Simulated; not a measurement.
# Sb4Zr4Au4, PBE: a self-consistent calculation at fixed positions

Program: an electronic-structure code (development build), plane waves with its own PAW datasets. The cell is a known structure type with other elements put in, then strained and with its atoms displaced. It was generated, and needn't be a real material.

## Input

Lengths are in Å, energies in eV and positions fractional. Keys for the starting density, mixing and convergence are left out.

```yaml
crystal:
  lattice:
    - [6.807128, 0.031173, -0.078615]
    - [0.019622, 4.247369, -0.050706]
    - [-0.090798, -0.093042, 8.083519]
  atoms:
    - { symbol: Sb, position: [0.237785, 0.245315, 0.109749] }
    - { symbol: Sb, position: [0.235113, 0.76357, 0.61798] }
    - { symbol: Sb, position: [0.76374, 0.238352, 0.382288] }
    - { symbol: Sb, position: [0.742237, 0.75076, 0.889692] }
    - { symbol: Zr, position: [0.515033, 0.249598, 0.693961] }
    - { symbol: Zr, position: [0.97116, 0.773892, 0.203617] }
    - { symbol: Zr, position: [0.010331, 0.270254, 0.806872] }
    - { symbol: Zr, position: [0.485364, 0.741115, 0.302912] }
    - { symbol: Au, position: [0.67198, 0.246989, 0.079498] }
    - { symbol: Au, position: [0.844099, 0.769177, 0.572215] }
    - { symbol: Au, position: [0.149659, 0.26742, 0.424859] }
    - { symbol: Au, position: [0.343583, 0.758853, 0.923318] }
kpoints:
  mp_grid: { grid: [3, 4, 3], shift: [0.5, 0.5, 0.5] }
magnetization:
  spin_polarized: false
scf:
  occupations: { method: methfessel_paxton, width: 0.0135 }
  lower_state_search: "off"
hamiltonian:
  pseudopotentials: { kind: paw }
  xc: pbe
basis:
  ecutwfc: 420
```

## Result

- Free energy: -95272.7266 eV per cell, -7939.3939 eV per atom (its zero depends on the PAW datasets)
- Energy extrapolated to zero smearing: -95272.7267 eV per cell
- Valence electrons: 184
- k-points at the start of the run: 18
- Spin: not polarised

Electrons near each atom are the smooth valence density's integral over a sphere (radii in Å: Sb 1.40, Zr 1.40, Au 1.40). The spheres may overlap, only waves up to 11 Å⁻¹ are summed, and the values aren't ionic charges.

| Atom | Electrons |
|---|---|
| Sb 1 | 13.43 |
| Sb 2 | 13.48 |
| Sb 3 | 13.58 |
| Sb 4 | 13.47 |
| Zr 5 | 10.04 |
| Zr 6 | 10.15 |
| Zr 7 | 10.10 |
| Zr 8 | 10.02 |
| Au 9 | 18.14 |
| Au 10 | 18.14 |
| Au 11 | 18.14 |
| Au 12 | 18.12 |

Long-wave Fourier components of the smooth valence density, as its integral over the cell times exp(-iG·r), in electrons:

| h k l | d, Å | Re | Im |
|---|---|---|---|
| 0 0 1 | 8.080 | 0.08 | -0.81 |
| 1 0 0 | 6.806 | 4.74 | 2.49 |
| 1 0 -1 | 5.264 | -22.9 | 2.19 |
| 1 0 1 | 5.148 | -17.5 | -1.43 |
| 0 1 0 | 4.246 | 3.18 | -0.09 |
| 0 0 2 | 4.040 | 14.5 | 0.63 |
| 0 1 -1 | 3.796 | 24.6 | -0.34 |
| 0 1 1 | 3.723 | -24.7 | -0.32 |
| 1 1 0 | 3.617 | 0.84 | -0.82 |
| 1 -1 0 | 3.588 | -0.41 | 4.91 |
| 1 0 -2 | 3.509 | 2.90 | 0.33 |
| 1 0 2 | 3.440 | 0.14 | -0.80 |
| 2 0 0 | 3.403 | -33.5 | -0.22 |
| 1 1 -1 | 3.341 | 7.68 | -3.55 |

This state isn't known to be the ground state.
